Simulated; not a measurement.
# F4Ni2, PBE +U: a self-consistent calculation at fixed positions

Program: an electronic-structure code (development build), plane waves with its own PAW datasets. The cell is a known structure type with other elements put in, at an estimated volume. It was generated, and needn't be a real material.

## Input

Lengths are in Å, energies in eV and positions fractional. Keys for the starting density, mixing and convergence are left out.

```yaml
crystal:
  lattice:
    - [4.7013959, 0.0, 0.0]
    - [0.0, 4.7013959, 0.0]
    - [0.0, 0.0, 3.03183687]
  atoms:
    - { symbol: F, position: [0.327, 0.327, 0.0] }
    - { symbol: F, position: [0.173, 0.827, 0.5] }
    - { symbol: F, position: [0.673, 0.673, 0.0] }
    - { symbol: F, position: [0.827, 0.173, 0.5] }
    - { symbol: Ni, position: [0.0, 0.0, 0.0] }
    - { symbol: Ni, position: [0.5, 0.5, 0.5] }
kpoints:
  mp_grid: { grid: [4, 4, 6], shift: [0.5, 0.5, 0.0] }
magnetization:
  spin_polarized: true
scf:
  occupations: { method: fermi_dirac }
hamiltonian:
  pseudopotentials: { kind: paw }
  xc: pbe
  hubbard:
    projectors: all-electron-ortho-atomic
    sites: [{ species: Ni, l: d, u_eff: 4.51 }]
    double_counting: amf
basis:
  ecutwfc: 420
```

## Result

- Free energy: -14915.5262 eV per cell, -2485.9210 eV per atom (its zero depends on the PAW datasets)
- Energy extrapolated to zero smearing: -14915.5262 eV per cell
- Valence electrons: 64
- k-points at the start of the run: 48 (the crystal's symmetry wasn't imposed)
- Spin: collinear, with every site's spin moment under 0.01 μB

Electrons near each atom are the smooth valence density's integral over a sphere (radii in Å: F 0.96, Ni 1.38). The spheres may overlap, only waves up to 11 Å⁻¹ are summed, and the values aren't ionic charges.

| Atom | Electrons |
|---|---|
| F 1 | 6.78 |
| F 2 | 6.78 |
| F 3 | 6.78 |
| F 4 | 6.78 |
| Ni 5 | 17.96 |
| Ni 6 | 17.96 |

Long-wave Fourier components of the smooth valence density, as its integral over the cell times exp(-iG·r), in electrons:

| h k l | d, Å | Re | Im |
|---|---|---|---|
| 1 1 0 | 3.324 | 32.9 | 0.00 |
| 1 -1 0 | 3.324 | 32.9 | 0.00 |
| 0 1 1 | 2.548 | 15.5 | 0.00 |
| 0 1 -1 | 2.548 | 15.5 | 0.00 |
| 1 0 1 | 2.548 | 15.5 | 0.00 |
| 1 0 -1 | 2.548 | 15.5 | 0.00 |
| 0 2 0 | 2.351 | 13.0 | 0.00 |
| 2 0 0 | 2.351 | 13.0 | 0.00 |
| 1 1 1 | 2.240 | -14.0 | 0.00 |
| 1 1 -1 | 2.240 | -14.0 | 0.00 |
| 1 -1 1 | 2.240 | 14.0 | 0.00 |
| 1 -1 -1 | 2.240 | 14.0 | 0.00 |
| 1 2 0 | 2.103 | 12.2 | 0.00 |
| 1 -2 0 | 2.103 | -12.2 | 0.00 |

This state isn't known to be the ground state.
